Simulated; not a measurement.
# BaAg2S2, PBE: a self-consistent calculation at fixed positions

Program: an electronic-structure code (development build), plane waves with its own PAW datasets. The cell matches entry 1509711 of the Crystallography Open Database, at 1.010 times its volume per atom.

## Input

Lengths are in Å, energies in eV and positions fractional. Keys for the starting density, mixing and convergence are left out.

```yaml
crystal:
  lattice:
    - [4.4004, 0.0, 0.0]
    - [-2.2002, 3.810861, 0.0]
    - [0.0, 0.0, 7.217619]
  atoms:
    - { symbol: Ba, position: [0.0, 0.0, 0.0] }
    - { symbol: Ag, position: [0.3333, 0.6667, 0.6225] }
    - { symbol: Ag, position: [0.6667, 0.3333, 0.3775] }
    - { symbol: S, position: [0.3333, 0.6667, 0.2529] }
    - { symbol: S, position: [0.6667, 0.3333, 0.7471] }
kpoints:
  mp_grid: { grid: [5, 5, 3], shift: [0.0, 0.0, 0.0] }
magnetization:
  spin_polarized: false
scf:
  occupations: { method: fermi_dirac }
  lower_state_search: "off"
hamiltonian:
  pseudopotentials: { kind: paw }
  xc: pbe
basis:
  ecutwfc: 420
```

## Result

- Free energy: -22939.2318 eV per cell, -4587.8464 eV per atom (its zero depends on the PAW datasets)
- Energy extrapolated to zero smearing: -22939.2315 eV per cell
- Valence electrons: 60
- k-points at the start of the run: 24
- Spin: not polarised

Electrons near each atom are the smooth valence density's integral over a sphere (radii in Å: Ba 1.40, Ag 1.40, S 1.32). The spheres may overlap, only waves up to 11 Å⁻¹ are summed, and the values aren't ionic charges.

| Atom | Electrons |
|---|---|
| Ba 1 | 7.39 |
| Ag 2 | 17.98 |
| Ag 3 | 17.98 |
| S 4 | 5.31 |
| S 5 | 5.31 |

Long-wave Fourier components of the smooth valence density, as its integral over the cell times exp(-iG·r), in electrons:

| h k l | d, Å | Re | Im |
|---|---|---|---|
| 0 0 1 | 7.218 | -17.4 | 0.00 |
| 0 1 0 | 3.811 | -13.3 | 0.00 |
| 1 0 0 | 3.811 | -13.3 | 0.00 |
| 1 -1 0 | 3.811 | -13.3 | 0.00 |
| 0 0 2 | 3.609 | -1.49 | 0.00 |
| 0 1 1 | 3.370 | 3.03 | 0.00 |
| 0 1 -1 | 3.370 | 24.9 | 0.00 |
| 1 0 1 | 3.370 | 24.9 | 0.00 |
| 1 0 -1 | 3.370 | 3.03 | 0.00 |
| 1 -1 1 | 3.370 | 3.04 | 0.00 |
| 1 -1 -1 | 3.370 | 24.9 | 0.00 |
| 0 1 2 | 2.620 | 23.9 | 0.00 |
| 0 1 -2 | 2.620 | -15.4 | 0.00 |
| 1 0 2 | 2.620 | -15.4 | 0.00 |

This state isn't known to be the ground state.
